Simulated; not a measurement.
# CNH3, ωPBEh: a self-consistent calculation at fixed positions

Program: an electronic-structure code (development build), plane waves with its own PAW datasets. The system is an isolated atom, molecule or cluster in a periodic box.

## Input

Lengths are in Å, energies in eV and positions fractional. Keys for the starting density, mixing and convergence are left out.

```yaml
crystal:
  lattice:
    - [13.5076, 0.0, 0.0]
    - [0.0, 12.709249, 0.0]
    - [0.0, 0.0, 13.855186]
  atoms:
    - { symbol: C, position: [0.497534815, 0.511710759, 0.540540115] }
    - { symbol: "N", position: [0.486975634, 0.545919131, 0.446593325] }
    - { symbol: H, position: [0.449458294, 0.454080869, 0.566877963] }
    - { symbol: H, position: [0.572757049, 0.535521, 0.583475317] }
    - { symbol: H, position: [0.427242951, 0.529349103, 0.416524683] }
kpoints:
  mp_grid: { grid: [1, 1, 1], shift: [0, 0, 0] }
magnetization:
  spin_polarized: false
scf:
  occupations: { method: fermi_dirac }
hamiltonian:
  pseudopotentials: { kind: paw }
  xc: wpbeh
basis:
  ecutwfc: 420
```

## Result

- Free energy: -681.5354 eV per cell, -136.3071 eV per atom (its zero depends on the PAW datasets)
- Valence electrons: 12
- k-points at the start of the run: 1
- Spin: not polarised

Electrons near each atom are the smooth valence density's integral over a sphere (radii in Å: C 1.06, N 1.02, H 0.66). The spheres may overlap, only waves up to 11 Å⁻¹ are summed, and the values aren't ionic charges.

| Atom | Electrons |
|---|---|
| C 1 | 4.37 |
| N 2 | 5.27 |
| H 3 | 0.93 |
| H 4 | 0.73 |
| H 5 | 1.14 |

Long-wave Fourier components of the smooth valence density, as its integral over the cell times exp(-iG·r), in electrons:

| h k l | d, Å | Re | Im |
|---|---|---|---|
| 0 0 1 | 13.855 | -11.0 | -0.36 |
| 1 0 0 | 13.508 | -11.5 | -0.68 |
| 0 1 0 | 12.709 | -11.3 | 1.90 |
| 1 0 1 | 9.672 | 10.2 | 1.00 |
| 1 0 -1 | 9.672 | 10.9 | 0.26 |
| 0 1 1 | 9.366 | 10.9 | -1.45 |
| 0 1 -1 | 9.366 | 9.89 | -2.03 |
| 1 1 0 | 9.256 | 10.9 | -1.19 |
| 1 -1 0 | 9.256 | 10.8 | 2.47 |
| 1 1 1 | 7.697 | -10.2 | 0.65 |
| 1 1 -1 | 7.697 | -9.81 | 1.51 |
| 1 -1 1 | 7.697 | -9.12 | -2.44 |
| 1 -1 -1 | 7.697 | -10.7 | -2.09 |
| 0 0 2 | 6.928 | 8.31 | 0.64 |

This state isn't known to be the ground state.
